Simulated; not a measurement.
# S4Sb4Br4, r2SCAN: a self-consistent calculation at fixed positions

Program: an electronic-structure code (development build), plane waves with its own PAW datasets. The cell is a known structure type with other elements put in, at an estimated volume. It was generated, and needn't be a real material.

## Input

Lengths are in Å, energies in eV and positions fractional. Keys for the starting density, mixing and convergence are left out.

```yaml
crystal:
  lattice:
    - [8.174677, 0.0, 0.0]
    - [0.0, 9.724881, 0.0]
    - [0.0, 0.0, 4.005496]
  atoms:
    - { symbol: S, position: [0.835, 0.06, 0.25] }
    - { symbol: S, position: [0.165, 0.94, 0.75] }
    - { symbol: S, position: [0.335, 0.44, 0.25] }
    - { symbol: S, position: [0.665, 0.56, 0.75] }
    - { symbol: Sb, position: [0.118, 0.13, 0.25] }
    - { symbol: Sb, position: [0.882, 0.87, 0.75] }
    - { symbol: Sb, position: [0.618, 0.37, 0.25] }
    - { symbol: Sb, position: [0.382, 0.63, 0.75] }
    - { symbol: Br, position: [0.515, 0.825, 0.25] }
    - { symbol: Br, position: [0.485, 0.175, 0.75] }
    - { symbol: Br, position: [0.015, 0.675, 0.25] }
    - { symbol: Br, position: [0.985, 0.325, 0.75] }
kpoints:
  mp_grid: { grid: [3, 2, 5], shift: [0.0, 0.5, 0.5] }
magnetization:
  spin_polarized: false
scf:
  occupations: { method: fermi_dirac }
  lower_state_search: "off"
hamiltonian:
  pseudopotentials: { kind: paw }
  xc: r2scan
basis:
  ecutwfc: 500
```

## Result

- Free energy: -40796.8921 eV per cell, -3399.7410 eV per atom (its zero depends on the PAW datasets)
- Energy extrapolated to zero smearing: -40796.8920 eV per cell
- Valence electrons: 112
- k-points at the start of the run: 6
- Spin: not polarised

Electrons near each atom are the smooth valence density's integral over a sphere (radii in Å: S 1.32, Sb 1.40, Br 1.40). The spheres may overlap, only waves up to 11 Å⁻¹ are summed, and the values aren't ionic charges.

| Atom | Electrons |
|---|---|
| S 1 | 5.31 |
| S 2 | 5.31 |
| S 3 | 5.31 |
| S 4 | 5.31 |
| Sb 5 | 12.87 |
| Sb 6 | 12.87 |
| Sb 7 | 12.87 |
| Sb 8 | 12.87 |
| Br 9 | 6.05 |
| Br 10 | 6.05 |
| Br 11 | 6.05 |
| Br 12 | 6.05 |

Long-wave Fourier components of the smooth valence density, as its integral over the cell times exp(-iG·r), in electrons:

| h k l | d, Å | Re | Im |
|---|---|---|---|
| 1 1 0 | 6.258 | 24.8 | 0.00 |
| 1 -1 0 | 6.258 | 24.8 | 0.00 |
| 0 2 0 | 4.862 | -2.05 | 0.00 |
| 1 2 0 | 4.179 | -21.4 | 0.00 |
| 1 -2 0 | 4.179 | 21.4 | 0.00 |
| 2 0 0 | 4.087 | 13.4 | 0.00 |
| 2 1 0 | 3.768 | -22.6 | 0.00 |
| 2 -1 0 | 3.768 | 22.6 | 0.00 |
| 0 1 1 | 3.704 | -20.7 | 0.00 |
| 0 1 -1 | 3.704 | 20.7 | 0.00 |
| 1 1 1 | 3.374 | -7.19 | 0.00 |
| 1 1 -1 | 3.374 | 7.19 | 0.00 |
| 1 -1 1 | 3.374 | -7.19 | 0.00 |
| 1 -1 -1 | 3.374 | 7.19 | 0.00 |

This state isn't known to be the ground state.
